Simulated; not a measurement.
# V4N4, PBE: a self-consistent calculation at fixed positions

Program: an electronic-structure code (development build), plane waves with its own PAW datasets. The cell is strained, with displaced atoms. It was generated, and needn't be a real material.

## Input

Lengths are in Å, energies in eV and positions fractional. Keys for the starting density, mixing and convergence are left out.

```yaml
crystal:
  lattice:
    - [-4.080459, 2.047268, 2.086911]
    - [2.022858, -2.032831, 4.124642]
    - [2.050469, 2.065311, 0.002435]
  atoms:
    - { symbol: V, position: [0.985298, 0.977121, 0.003181] }
    - { symbol: V, position: [0.007307, 0.509829, 0.530021] }
    - { symbol: V, position: [0.470868, 0.721522, 0.211554] }
    - { symbol: V, position: [0.511409, 0.292606, 0.72107] }
    - { symbol: "N", position: [0.254015, 0.328234, 0.068877] }
    - { symbol: "N", position: [0.254201, 0.899914, 0.700058] }
    - { symbol: "N", position: [0.780648, 0.126892, 0.391835] }
    - { symbol: "N", position: [0.76644, 0.647666, 0.894835] }
kpoints:
  mp_grid: { grid: [4, 4, 6], shift: [0.5, 0.0, 0.0] }
magnetization:
  spin_polarized: false
scf:
  occupations: { method: fermi_dirac }
  lower_state_search: "off"
hamiltonian:
  pseudopotentials: { kind: paw }
  xc: pbe
basis:
  ecutwfc: 420
```

## Result

- Free energy: -13192.3373 eV per cell, -1649.0422 eV per atom (its zero depends on the PAW datasets)
- Energy extrapolated to zero smearing: -13192.2447 eV per cell
- Valence electrons: 72
- k-points at the start of the run: 48
- Spin: not polarised

Electrons near each atom are the smooth valence density's integral over a sphere (radii in Å: V 1.40, N 1.02). The spheres may overlap, only waves up to 11 Å⁻¹ are summed, and the values aren't ionic charges.

| Atom | Electrons |
|---|---|
| V 1 | 13.75 |
| V 2 | 13.06 |
| V 3 | 13.05 |
| V 4 | 13.22 |
| N 5 | 5.14 |
| N 6 | 5.10 |
| N 7 | 5.04 |
| N 8 | 5.21 |

Long-wave Fourier components of the smooth valence density, as its integral over the cell times exp(-iG·r), in electrons:

| h k l | d, Å | Re | Im |
|---|---|---|---|
| 0 1 0 | 4.960 | -3.01 | 1.52 |
| 1 0 0 | 4.754 | 1.17 | -0.81 |
| 1 -1 0 | 3.741 | 3.57 | -1.23 |
| 1 1 0 | 3.189 | 4.71 | 2.04 |
| 0 0 1 | 2.788 | 2.58 | 3.13 |
| 1 0 -1 | 2.777 | -0.50 | -2.15 |
| 0 1 -1 | 2.482 | 1.11 | 5.85 |
| 0 2 0 | 2.480 | -0.45 | 1.79 |
| 1 -1 -1 | 2.471 | 0.46 | 1.73 |
| 0 1 1 | 2.382 | 17.0 | 2.41 |
| 1 1 -1 | 2.378 | 15.5 | -0.24 |
| 2 0 0 | 2.377 | 16.2 | 4.05 |
| 1 -2 0 | 2.357 | 16.2 | 1.85 |
| 2 -1 0 | 2.289 | -0.99 | 0.49 |

This state isn't known to be the ground state.
